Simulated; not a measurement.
# NaRb2CuBe2F8, PBE: a self-consistent calculation at fixed positions

Program: an electronic-structure code (development build), plane waves with its own PAW datasets. The cell is a crystal's, with a point defect. It was generated, and needn't be a real material.

## Input

Lengths are in Å, energies in eV and positions fractional. Keys for the starting density, mixing and convergence are left out.

```yaml
crystal:
  lattice:
    - [5.599815, 0.000418, 0.100537]
    - [-2.799546, 4.851833, -0.012241]
    - [0.130862, 0.057155, 7.090557]
  atoms:
    - { symbol: Na, position: [0.018392, 0.019692, 0.995596] }
    - { symbol: Rb, position: [0.998165, 0.016555, 0.507999] }
    - { symbol: Rb, position: [0.332922, 0.658857, 0.150326] }
    - { symbol: Cu, position: [0.658983, 0.326453, 0.856257] }
    - { symbol: Be, position: [0.344747, 0.660531, 0.73949] }
    - { symbol: Be, position: [0.650877, 0.339681, 0.274041] }
    - { symbol: F, position: [0.337593, 0.682255, 0.530217] }
    - { symbol: F, position: [0.655443, 0.332274, 0.458052] }
    - { symbol: F, position: [0.213873, 0.817228, 0.815457] }
    - { symbol: F, position: [0.191826, 0.375872, 0.833652] }
    - { symbol: F, position: [0.627821, 0.794674, 0.818546] }
    - { symbol: F, position: [0.772925, 0.161699, 0.162844] }
    - { symbol: F, position: [0.373393, 0.181619, 0.156833] }
    - { symbol: F, position: [0.816156, 0.620797, 0.181889] }
kpoints:
  mp_grid: { grid: [4, 4, 3], shift: [0.5, 0.0, 0.0] }
magnetization:
  spin_polarized: false
scf:
  occupations: { method: fermi_dirac }
  lower_state_search: "off"
hamiltonian:
  pseudopotentials: { kind: paw }
  xc: pbe
basis:
  ecutwfc: 420
```

## Result

- Free energy: -21312.5097 eV per cell, -1522.3221 eV per atom (its zero depends on the PAW datasets)
- Energy extrapolated to zero smearing: -21312.5093 eV per cell
- Valence electrons: 106
- k-points at the start of the run: 24
- Spin: not polarised

Electrons near each atom are the smooth valence density's integral over a sphere (radii in Å: Na 1.40, Rb 1.40, Cu 1.40, Be 1.31, F 0.96). The spheres may overlap, only waves up to 11 Å⁻¹ are summed, and the values aren't ionic charges.

| Atom | Electrons |
|---|---|
| Na 1 | 8.65 |
| Rb 2 | 7.45 |
| Rb 3 | 7.55 |
| Cu 4 | 17.76 |
| Be 5 | 6.97 |
| Be 6 | 7.09 |
| F 7 | 6.78 |
| F 8 | 6.84 |
| F 9 | 6.79 |
| F 10 | 6.79 |
| F 11 | 6.78 |
| F 12 | 6.76 |
| F 13 | 6.77 |
| F 14 | 6.79 |

Long-wave Fourier components of the smooth valence density, as its integral over the cell times exp(-iG·r), in electrons:

| h k l | d, Å | Re | Im |
|---|---|---|---|
| 0 0 1 | 7.086 | 21.8 | 8.60 |
| 0 1 0 | 4.852 | -3.00 | -10.2 |
| 1 -1 0 | 4.849 | -4.39 | -8.87 |
| 1 0 0 | 4.848 | -8.23 | 7.56 |
| 1 0 1 | 4.077 | 2.70 | 0.52 |
| 1 -1 1 | 4.046 | -0.38 | -8.76 |
| 0 1 1 | 4.033 | 0.72 | -11.5 |
| 0 1 -1 | 3.974 | 2.71 | -4.91 |
| 1 -1 -1 | 3.958 | 3.79 | -2.99 |
| 1 0 -1 | 3.929 | -2.00 | 8.36 |
| 0 0 2 | 3.543 | -3.52 | 9.79 |
| 1 0 2 | 2.916 | -0.45 | -8.88 |
| 1 -1 2 | 2.893 | 17.2 | -1.33 |
| 0 1 2 | 2.883 | 18.4 | -9.31 |

This state isn't known to be the ground state.
